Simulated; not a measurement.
# NiAu, a composed functional: a self-consistent calculation at fixed positions

Program: an electronic-structure code (development build), plane waves with its own PAW datasets. The cell is a known structure type with other elements put in, then strained and with its atoms displaced. It was generated, and needn't be a real material.

## Input

Lengths are in Å, energies in eV and positions fractional. Keys for the starting density, mixing and convergence are left out.

```yaml
crystal:
  lattice:
    - [3.125116, 0.021, -0.052873]
    - [0.021, 3.055638, -0.00387]
    - [-0.052873, -0.00387, 2.976971]
  atoms:
    - { symbol: Ni, position: [0.544854, 0.496287, 0.648007] }
    - { symbol: Au, position: [0.013743, 0.962154, 0.016275] }
kpoints:
  mp_grid: { grid: [4, 4, 4], shift: [0, 0, 0] }
magnetization:
  spin_polarized: false
scf:
  occupations: { method: fermi_dirac }
hamiltonian:
  pseudopotentials: { kind: paw }
  xc:
    exchange: pbe
    correlation: pbe
    exx: { coeff: 0.35, omega: 0.127 }
basis:
  ecutwfc: 420
```

## Result

The hybrid ran on the mesh above. Its free energy and density were then corrected to a 6×6×6 mesh, by adding the change that a PBE run showed between the two meshes.

- Free energy: -18989.2949 eV per cell, -9494.6475 eV per atom (its zero depends on the PAW datasets)
- Valence electrons: 37
- k-points at the start of the run: 36
- Spin: not polarised

Electrons near each atom are the smooth valence density's integral over a sphere (radii in Å: Ni 1.38, Au 1.40). The spheres may overlap, only waves up to 11 Å⁻¹ are summed, and the values aren't ionic charges.

| Atom | Electrons |
|---|---|
| Ni 1 | 17.89 |
| Au 2 | 18.05 |

Long-wave Fourier components of the smooth valence density, as its integral over the cell times exp(-iG·r), in electrons:

| h k l | d, Å | Re | Im |
|---|---|---|---|
| 1 0 0 | 3.123 | -1.30 | 2.86 |
| 0 1 0 | 3.055 | -2.23 | 2.51 |
| 0 0 1 | 2.976 | 3.46 | 9.74 |
| 1 1 0 | 2.199 | 19.1 | -1.69 |
| 1 0 -1 | 2.193 | 17.1 | 6.94 |
| 1 -1 0 | 2.170 | 18.3 | -5.94 |
| 0 1 -1 | 2.134 | 13.8 | 11.6 |
| 0 1 1 | 2.129 | 14.5 | -7.67 |
| 1 0 1 | 2.118 | 11.5 | -11.8 |
| 1 1 -1 | 1.791 | -1.92 | -4.50 |
| 1 -1 -1 | 1.772 | -2.19 | -6.78 |
| 1 1 1 | 1.747 | 1.96 | 8.97 |
| 1 -1 1 | 1.735 | 1.84 | 6.54 |
| 2 0 0 | 1.562 | 11.2 | -5.20 |

This state isn't known to be the ground state.
